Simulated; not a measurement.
# AgBiSe2, r2SCAN: a self-consistent calculation at fixed positions

Program: an electronic-structure code (development build), plane waves with its own PAW datasets. The cell is strained, with displaced atoms. It was generated, and needn't be a real material.

## Input

Lengths are in Å, energies in eV and positions fractional. Keys for the starting density, mixing and convergence are left out.

```yaml
crystal:
  lattice:
    - [1.24263, -3.983238, 0.032121]
    - [-0.023838, 2.204889, -3.534828]
    - [5.651942, 3.930182, -0.017548]
  atoms:
    - { symbol: Ag, position: [0.984755, 0.992515, 0.002304] }
    - { symbol: Bi, position: [0.448359, 0.487129, 0.493651] }
    - { symbol: Se, position: [0.255762, 0.726064, 0.777124] }
    - { symbol: Se, position: [0.769828, 0.239174, 0.225774] }
kpoints:
  mp_grid: { grid: [5, 5, 3], shift: [0.0, 0.0, 0.0] }
magnetization:
  spin_polarized: false
scf:
  occupations: { method: fermi_dirac }
  lower_state_search: "off"
hamiltonian:
  pseudopotentials: { kind: paw }
  xc: r2scan
basis:
  ecutwfc: 500
```

## Result

- Free energy: -30972.3384 eV per cell, -7743.0846 eV per atom (its zero depends on the PAW datasets)
- Energy extrapolated to zero smearing: -30972.3366 eV per cell
- Valence electrons: 66
- k-points at the start of the run: 38
- Spin: not polarised

Electrons near each atom are the smooth valence density's integral over a sphere (radii in Å: Ag 1.40, Bi 1.40, Se 1.40). The spheres may overlap, only waves up to 11 Å⁻¹ are summed, and the values aren't ionic charges.

| Atom | Electrons |
|---|---|
| Ag 1 | 17.99 |
| Bi 2 | 12.64 |
| Se 3 | 15.01 |
| Se 4 | 15.06 |

Long-wave Fourier components of the smooth valence density, as the integral over the cell of the density times exp(-iG·r), in electrons:

| h k l | d, Å | Re | Im |
|---|---|---|---|
| 0 0 1 | 6.462 | 9.26 | -0.77 |
| 1 -1 -1 | 3.561 | 1.20 | -0.20 |
| 1 0 0 | 3.523 | 6.37 | -1.59 |
| 0 1 0 | 3.518 | 3.93 | -0.19 |
| 1 -1 0 | 3.404 | -0.79 | 7.24 |
| 1 0 -1 | 3.356 | -0.87 | 5.59 |
| 0 1 1 | 3.350 | -0.78 | -0.83 |
| 0 0 2 | 3.231 | 0.02 | 0.68 |
| 1 -1 -2 | 2.894 | 39.6 | -1.25 |
| 1 0 1 | 2.884 | 40.3 | 1.77 |
| 0 1 -1 | 2.882 | 40.4 | 3.52 |
| 1 -1 1 | 2.658 | 1.91 | -0.88 |
| 1 0 -2 | 2.627 | -2.28 | 0.24 |
| 0 1 2 | 2.623 | -0.69 | -1.36 |

This state isn't known to be the ground state.
